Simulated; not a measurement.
# Pt5Sr, PBE: a self-consistent calculation at fixed positions

Program: an electronic-structure code (development build), plane waves with its own PAW datasets. The cell is strained, with displaced atoms. It was generated, and needn't be a real material.

## Input

Lengths are in Å, energies in eV and positions fractional. Keys for the starting density, mixing and convergence are left out.

```yaml
crystal:
  lattice:
    - [5.495486, -0.052736, -0.222051]
    - [-2.793414, 4.800895, 0.186941]
    - [-0.17955, 0.070882, 4.380194]
  atoms:
    - { symbol: Pt, position: [0.485176, 0.998879, 0.513897] }
    - { symbol: Pt, position: [0.499286, 0.47437, 0.570021] }
    - { symbol: Pt, position: [0.020522, 0.526091, 0.494644] }
    - { symbol: Pt, position: [0.35634, 0.664739, 0.98466] }
    - { symbol: Pt, position: [0.677812, 0.394446, 0.995223] }
    - { symbol: Sr, position: [0.977479, 0.976863, 0.946957] }
kpoints:
  mp_grid: { grid: [4, 4, 4], shift: [0.0, 0.5, 0.0] }
magnetization:
  spin_polarized: false
scf:
  occupations: { method: fermi_dirac }
  lower_state_search: "off"
hamiltonian:
  pseudopotentials: { kind: paw }
  xc: pbe
basis:
  ecutwfc: 420
```

## Result

- Free energy: -66159.6033 eV per cell, -11026.6005 eV per atom (its zero depends on the PAW datasets)
- Energy extrapolated to zero smearing: -66159.5243 eV per cell
- Valence electrons: 100
- k-points at the start of the run: 32
- Spin: not polarised

Electrons near each atom are the smooth valence density's integral over a sphere (radii in Å: Pt 1.40, Sr 1.40). The spheres may overlap, only waves up to 11 Å⁻¹ are summed, and the values aren't ionic charges.

| Atom | Electrons |
|---|---|
| Pt 1 | 17.03 |
| Pt 2 | 17.47 |
| Pt 3 | 17.07 |
| Pt 4 | 17.12 |
| Pt 5 | 17.41 |
| Sr 6 | 8.14 |

Long-wave Fourier components of the smooth valence density, as its integral over the cell times exp(-iG·r), in electrons:

| h k l | d, Å | Re | Im |
|---|---|---|---|
| 1 -1 0 | 4.789 | -16.0 | -4.70 |
| 0 1 0 | 4.772 | -26.1 | 4.75 |
| 1 0 0 | 4.718 | -23.0 | -0.64 |
| 0 0 1 | 4.368 | -6.33 | 10.7 |
| 1 -1 -1 | 3.375 | 11.2 | -3.11 |
| 1 0 -1 | 3.296 | 2.61 | 10.3 |
| 0 1 1 | 3.273 | -0.25 | 0.55 |
| 0 1 -1 | 3.174 | -0.01 | 5.80 |
| 1 0 1 | 3.122 | 3.20 | -0.88 |
| 1 -1 1 | 3.097 | 10.6 | 7.60 |
| 1 -2 0 | 2.772 | 11.8 | 8.47 |
| 2 -1 0 | 2.741 | 13.1 | 4.23 |
| 1 1 0 | 2.731 | 12.7 | -1.00 |
| 1 -2 -1 | 2.416 | 26.4 | 2.49 |

This state isn't known to be the ground state.
